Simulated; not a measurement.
# Sr2Ag2As2In4Sb4, r2SCAN: a self-consistent calculation at fixed positions

Program: an electronic-structure code (development build), plane waves with its own PAW datasets. The cell is a stack of two films. It was generated, and needn't be a real material.

## Input

Lengths are in Å, energies in eV and positions fractional. Keys for the starting density, mixing and convergence are left out.

```yaml
crystal:
  lattice:
    - [4.415065, 0.070754, -0.020875]
    - [-2.146258, 3.81493, -0.021904]
    - [-0.111313, -0.199139, 23.411713]
  atoms:
    - { symbol: Sr, position: [0.377491, 0.804427, 0.207796] }
    - { symbol: Sr, position: [0.392276, 0.795082, 0.038283] }
    - { symbol: Ag, position: [0.745108, 0.490201, 0.13052] }
    - { symbol: Ag, position: [0.063444, 0.123913, 0.290745] }
    - { symbol: As, position: [0.727989, 0.46174, 0.298038] }
    - { symbol: As, position: [0.065431, 0.152143, 0.120725] }
    - { symbol: In, position: [0.532969, 0.402116, 0.415763] }
    - { symbol: In, position: [0.880837, 0.034083, 0.572849] }
    - { symbol: In, position: [0.199755, 0.752278, 0.72827] }
    - { symbol: In, position: [0.544604, 0.384462, 0.886786] }
    - { symbol: Sb, position: [0.889984, 0.106755, 0.457086] }
    - { symbol: Sb, position: [0.171865, 0.722705, 0.613064] }
    - { symbol: Sb, position: [0.533528, 0.416015, 0.765476] }
    - { symbol: Sb, position: [0.866147, 0.091668, 0.918414] }
kpoints:
  mp_grid: { grid: [5, 5, 1], shift: [0.0, 0.5, 0.0] }
magnetization:
  spin_polarized: false
scf:
  occupations: { method: fermi_dirac }
  lower_state_search: "off"
hamiltonian:
  pseudopotentials: { kind: paw }
  xc: r2scan
basis:
  ecutwfc: 500
```

## Result

- Free energy: -80495.4421 eV per cell, -5749.6744 eV per atom (its zero depends on the PAW datasets)
- Energy extrapolated to zero smearing: -80495.4126 eV per cell
- Valence electrons: 200
- k-points at the start of the run: 13
- Spin: not polarised

Electrons near each atom are the smooth valence density's integral over a sphere (radii in Å: Sr 1.40, Ag 1.40, As 1.40, In 1.40, Sb 1.40). The spheres may overlap, only waves up to 11 Å⁻¹ are summed, and the values aren't ionic charges.

| Atom | Electrons |
|---|---|
| Sr 1 | 8.09 |
| Sr 2 | 8.01 |
| Ag 3 | 18.28 |
| Ag 4 | 18.21 |
| As 5 | 14.15 |
| As 6 | 14.29 |
| In 7 | 11.51 |
| In 8 | 11.65 |
| In 9 | 11.64 |
| In 10 | 11.66 |
| Sb 11 | 13.30 |
| Sb 12 | 13.36 |
| Sb 13 | 13.30 |
| Sb 14 | 13.38 |

Long-wave Fourier components of the smooth valence density, as its integral over the cell times exp(-iG·r), in electrons:

| h k l | d, Å | Re | Im |
|---|---|---|---|
| 0 0 1 | 23.409 | 0.73 | -20.2 |
| 0 0 2 | 11.704 | -17.0 | -6.46 |
| 0 0 3 | 7.803 | -8.58 | 1.16 |
| 0 0 4 | 5.852 | -18.2 | -3.99 |
| 0 0 5 | 4.682 | -34.1 | 14.5 |
| 0 0 6 | 3.901 | -48.5 | 48.6 |
| 1 0 0 | 3.882 | 15.2 | 17.6 |
| 0 1 0 | 3.848 | -3.94 | -23.7 |
| 1 0 -1 | 3.840 | -27.8 | 18.3 |
| 1 0 1 | 3.820 | 2.27 | -11.0 |
| 0 1 -1 | 3.808 | 11.6 | -3.58 |
| 0 1 1 | 3.787 | -28.8 | -4.38 |
| 1 -1 0 | 3.777 | 20.9 | -7.89 |
| 1 -1 1 | 3.729 | -0.34 | -21.6 |

This state isn't known to be the ground state.
